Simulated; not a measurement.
# Cd4Si6, PBEsol: a self-consistent calculation at fixed positions

Program: an electronic-structure code (development build), plane waves with its own PAW datasets. The cell is a known structure type with other elements put in, at an estimated volume. It was generated, and needn't be a real material.

## Input

Lengths are in Å, energies in eV and positions fractional. Keys for the starting density, mixing and convergence are left out.

```yaml
crystal:
  lattice:
    - [1.858906, 3.219719, 0.0]
    - [-1.858906, 3.219719, 0.0]
    - [0.0, 0.0, 16.39684]
  atoms:
    - { symbol: Cd, position: [0.3333, 0.3334, 0.13985] }
    - { symbol: Cd, position: [0.6666, 0.6667, 0.63985] }
    - { symbol: Cd, position: [0.3333, 0.3334, 0.36015] }
    - { symbol: Cd, position: [0.6667, 0.6667, 0.86015] }
    - { symbol: Si, position: [0.3333, 0.3334, 0.9722] }
    - { symbol: Si, position: [0.6666, 0.6667, 0.4722] }
    - { symbol: Si, position: [0.3333, 0.3334, 0.5278] }
    - { symbol: Si, position: [0.6667, 0.6667, 0.0278] }
    - { symbol: Si, position: [0.3333, 0.3334, 0.75] }
    - { symbol: Si, position: [0.6666, 0.6667, 0.25] }
kpoints:
  mp_grid: { grid: [6, 6, 2], shift: [0.0, 0.0, 0.0] }
magnetization:
  spin_polarized: false
scf:
  occupations: { method: fermi_dirac }
  lower_state_search: "off"
hamiltonian:
  pseudopotentials: { kind: paw }
  xc: pbesol
basis:
  ecutwfc: 420
```

## Result

- Free energy: -36460.8441 eV per cell, -3646.0844 eV per atom (its zero depends on the PAW datasets)
- Energy extrapolated to zero smearing: -36460.7876 eV per cell
- Valence electrons: 104
- k-points at the start of the run: 40
- Spin: not polarised

Electrons near each atom are the smooth valence density's integral over a sphere (radii in Å: Cd 1.40, Si 1.40). The spheres may overlap, only waves up to 11 Å⁻¹ are summed, and the values aren't ionic charges.

| Atom | Electrons |
|---|---|
| Cd 1 | 18.83 |
| Cd 2 | 18.83 |
| Cd 3 | 18.83 |
| Cd 4 | 18.83 |
| Si 5 | 3.59 |
| Si 6 | 3.59 |
| Si 7 | 3.59 |
| Si 8 | 3.59 |
| Si 9 | 2.98 |
| Si 10 | 2.98 |

Long-wave Fourier components of the smooth valence density, as its integral over the cell times exp(-iG·r), in electrons:

| h k l | d, Å | Re | Im |
|---|---|---|---|
| 0 0 2 | 8.198 | -8.06 | 0.00 |
| 0 0 4 | 4.099 | -49.0 | 0.00 |
| 0 1 0 | 3.220 | -32.0 | 0.01 |
| 1 0 0 | 3.220 | -32.0 | -0.01 |
| 1 1 0 | 3.220 | -32.0 | 0.00 |
| 0 1 1 | 3.159 | -34.3 | 0.01 |
| 0 1 -1 | 3.159 | 34.3 | -0.01 |
| 1 0 1 | 3.159 | -34.3 | 0.00 |
| 1 0 -1 | 3.159 | 34.3 | 0.01 |
| 1 1 1 | 3.159 | 34.3 | 0.00 |
| 1 1 -1 | 3.159 | -34.3 | 0.01 |
| 0 1 2 | 2.997 | 3.90 | 0.00 |
| 0 1 -2 | 2.997 | 3.90 | 0.00 |
| 1 0 2 | 2.997 | 3.89 | 0.01 |

This state isn't known to be the ground state.
